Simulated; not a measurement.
# Bi, r2SCAN: a self-consistent calculation at fixed positions

Program: an electronic-structure code (development build), plane waves with its own PAW datasets. The system is an isolated atom, molecule or cluster in a periodic box.

## Input

Lengths are in Å, energies in eV and positions fractional. Keys for the starting density, mixing and convergence are left out.

```yaml
crystal:
  lattice:
    - [9.897761, 0.0, 0.0]
    - [0.0, 11.23792, 0.0]
    - [0.0, 0.0, 8.39189]
  atoms:
    - { symbol: Bi, position: [0.825659, 0.428362, 0.134914] }
kpoints:
  mp_grid: { grid: [1, 1, 1], shift: [0.0, 0.0, 0.0] }
magnetization:
  spin_polarized: false
scf:
  occupations: { method: fermi_dirac }
  lower_state_search: "off"
hamiltonian:
  pseudopotentials: { kind: paw }
  xc: r2scan
basis:
  ecutwfc: 500
```

## Result

- Free energy: -12407.1821 eV per cell, -12407.1821 eV per atom (its zero depends on the PAW datasets)
- Energy extrapolated to zero smearing: -12406.9742 eV per cell
- Valence electrons: 15
- k-points at the start of the run: 1
- Spin: not polarised

Electrons near each atom are the smooth valence density's integral over a sphere (radii in Å: Bi 1.40). The spheres may overlap, only waves up to 11 Å⁻¹ are summed, and the values aren't ionic charges.

| Atom | Electrons |
|---|---|
| Bi 1 | 12.64 |

Long-wave Fourier components of the smooth valence density, as its integral over the cell times exp(-iG·r), in electrons:

| h k l | d, Å | Re | Im |
|---|---|---|---|
| 0 1 0 | 11.238 | -12.8 | -6.16 |
| 1 0 0 | 9.898 | 6.38 | 12.4 |
| 0 0 1 | 8.392 | 8.98 | -10.2 |
| 1 1 0 | 7.428 | -0.33 | -13.2 |
| 1 -1 0 | 7.428 | -10.5 | -7.94 |
| 0 1 1 | 6.724 | -11.9 | 4.98 |
| 0 1 -1 | 6.724 | -3.47 | -12.4 |
| 1 0 1 | 6.401 | 12.3 | 3.11 |
| 1 0 -1 | 6.401 | -4.61 | 11.8 |
| 0 2 0 | 5.619 | 7.51 | 9.47 |
| 1 1 1 | 5.562 | -9.23 | -7.74 |
| 1 1 -1 | 5.562 | 8.83 | -8.20 |
| 1 -1 1 | 5.562 | -11.8 | 2.42 |
| 1 -1 -1 | 5.562 | -0.94 | -12.0 |

This state isn't known to be the ground state.
